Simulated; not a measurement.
# Ti2Te4, LDA: a self-consistent calculation at fixed positions

Program: an electronic-structure code (development build), plane waves with its own PAW datasets. The cell is a known structure type with other elements put in, at an estimated volume. It was generated, and needn't be a real material.

## Input

Lengths are in Å, energies in eV and positions fractional. Keys for the starting density, mixing and convergence are left out.

```yaml
crystal:
  lattice:
    - [3.84998448, 0.0, 0.0]
    - [0.0, 5.07238322, 0.0]
    - [0.0, 0.0, 6.15769123]
  atoms:
    - { symbol: Ti, position: [0.0, 0.0, 0.0], spin: 1, spin_axis: [0.0, 0.0, 1.0] }
    - { symbol: Ti, position: [0.5, 0.5, 0.5], spin: -1, spin_axis: [0.0, 0.0, 1.0] }
    - { symbol: Te, position: [0.0, 0.203, 0.375] }
    - { symbol: Te, position: [0.5, 0.297, 0.875] }
    - { symbol: Te, position: [0.0, 0.797, 0.625] }
    - { symbol: Te, position: [0.5, 0.703, 0.125] }
kpoints:
  mp_grid: { grid: [5, 4, 3], shift: [0.0, 0.5, 0.5] }
magnetization:
  noncollinear: true
  spin_orbit: false
scf:
  occupations: { method: gaussian, width: 0.0207 }
hamiltonian:
  pseudopotentials: { kind: paw }
  xc: lda
basis:
  ecutwfc: 420
```

## Result

- Free energy: -32209.4242 eV per cell, -5368.2374 eV per atom (its zero depends on the PAW datasets)
- Energy extrapolated to zero smearing: -32209.4234 eV per cell
- Valence electrons: 88
- k-points at the start of the run: 12
- Spin: spinor wavefunctions, with every site's spin moment under 0.01 μB

Electrons near each atom are the smooth valence density's integral over a sphere (radii in Å: Ti 1.40, Te 1.40). The spheres may overlap, only waves up to 11 Å⁻¹ are summed, and the values aren't ionic charges.

| Atom | Electrons |
|---|---|
| Ti 1 | 11.56 |
| Ti 2 | 11.56 |
| Te 3 | 14.54 |
| Te 4 | 14.54 |
| Te 5 | 14.54 |
| Te 6 | 14.54 |

Long-wave Fourier components of the smooth valence density, as its integral over the cell times exp(-iG·r), in electrons:

| h k l | d, Å | Re | Im |
|---|---|---|---|
| 0 1 1 | 3.915 | 8.23 | 0.00 |
| 0 1 -1 | 3.915 | 8.23 | 0.00 |
| 1 0 1 | 3.264 | -12.7 | 0.00 |
| 1 0 -1 | 3.264 | -12.7 | 0.00 |
| 0 0 2 | 3.079 | 14.9 | 0.00 |
| 1 1 0 | 3.067 | 26.2 | 0.00 |
| 1 -1 0 | 3.067 | 26.2 | 0.00 |
| 1 1 1 | 2.745 | -23.5 | 0.00 |
| 1 1 -1 | 2.745 | 23.5 | 0.00 |
| 1 -1 1 | 2.745 | 23.5 | 0.00 |
| 1 -1 -1 | 2.745 | -23.5 | 0.00 |
| 0 1 2 | 2.632 | 31.8 | 0.00 |
| 0 1 -2 | 2.632 | -31.8 | 0.00 |
| 0 2 0 | 2.536 | -14.1 | 0.00 |

This state isn't known to be the ground state.
